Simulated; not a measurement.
# RbCuO3, PBE0: a self-consistent calculation at fixed positions

Program: an electronic-structure code (development build), plane waves with its own PAW datasets. The cell is a known structure type with other elements put in, at an estimated volume. It was generated, and needn't be a real material.

## Input

Lengths are in Å, energies in eV and positions fractional. Keys for the starting density, mixing and convergence are left out.

```yaml
crystal:
  lattice:
    - [4.06072729, 0.0, 0.0]
    - [0.0, 4.06072729, 0.0]
    - [0.0, 0.0, 4.06072729]
  atoms:
    - { symbol: Rb, position: [0.5, 0.5, 0.5] }
    - { symbol: Cu, position: [0.0, 0.0, 0.0], spin: 1.0 }
    - { symbol: O, position: [0.5, 0.0, 0.0] }
    - { symbol: O, position: [0.0, 0.5, 0.0] }
    - { symbol: O, position: [0.0, 0.0, 0.5] }
kpoints:
  mp_grid: { grid: [5, 5, 5], shift: [0, 0, 0] }
magnetization:
  spin_polarized: true
scf:
  occupations: { method: fermi_dirac, width: 0.0857 }
hamiltonian:
  pseudopotentials: { kind: paw }
  xc: pbe0
basis:
  ecutwfc: 420
```

## Result

- Free energy: -11588.4017 eV per cell, -2317.6803 eV per atom (its zero depends on the PAW datasets)
- Energy extrapolated to zero smearing: -11588.4015 eV per cell
- Valence electrons: 46
- k-points at the start of the run: 10
- Spin: collinear
- Total spin moment of the cell: about 4.0 μB

Electrons near each atom are the smooth valence density's integral over a sphere (radii in Å: Rb 1.40, Cu 1.40, O 0.95). The spheres may overlap, only waves up to 11 Å⁻¹ are summed, and the values aren't ionic charges. The spin moments are the program's own, from other spheres that don't overlap.

| Atom | Electrons | Spin moment, μB |
|---|---|---|
| Rb 1 | 7.57 | 0.03 |
| Cu 2 | 18.86 | 0.95 |
| O 3 | 5.47 | 0.88 |
| O 4 | 5.45 | 0.95 |
| O 5 | 5.47 | 0.88 |

Long-wave Fourier components of the smooth valence density, as its integral over the cell times exp(-iG·r), in electrons:

| h k l | d, Å | Re | Im |
|---|---|---|---|
| 0 0 1 | 4.061 | 15.5 | 0.00 |
| 0 1 0 | 4.061 | 15.4 | 0.00 |
| 1 0 0 | 4.061 | 15.4 | 0.00 |
| 0 1 1 | 2.871 | 13.8 | 0.00 |
| 0 1 -1 | 2.871 | 13.8 | 0.00 |
| 1 0 1 | 2.871 | 13.5 | 0.00 |
| 1 0 -1 | 2.871 | 13.7 | 0.00 |
| 1 1 0 | 2.871 | 13.9 | 0.00 |
| 1 -1 0 | 2.871 | 13.9 | 0.00 |
| 1 1 1 | 2.345 | -0.74 | 0.00 |
| 1 1 -1 | 2.345 | -0.99 | 0.00 |
| 1 -1 1 | 2.345 | -0.74 | 0.00 |
| 1 -1 -1 | 2.345 | -0.99 | 0.00 |
| 0 0 2 | 2.030 | 22.7 | 0.00 |

This state isn't known to be the ground state.
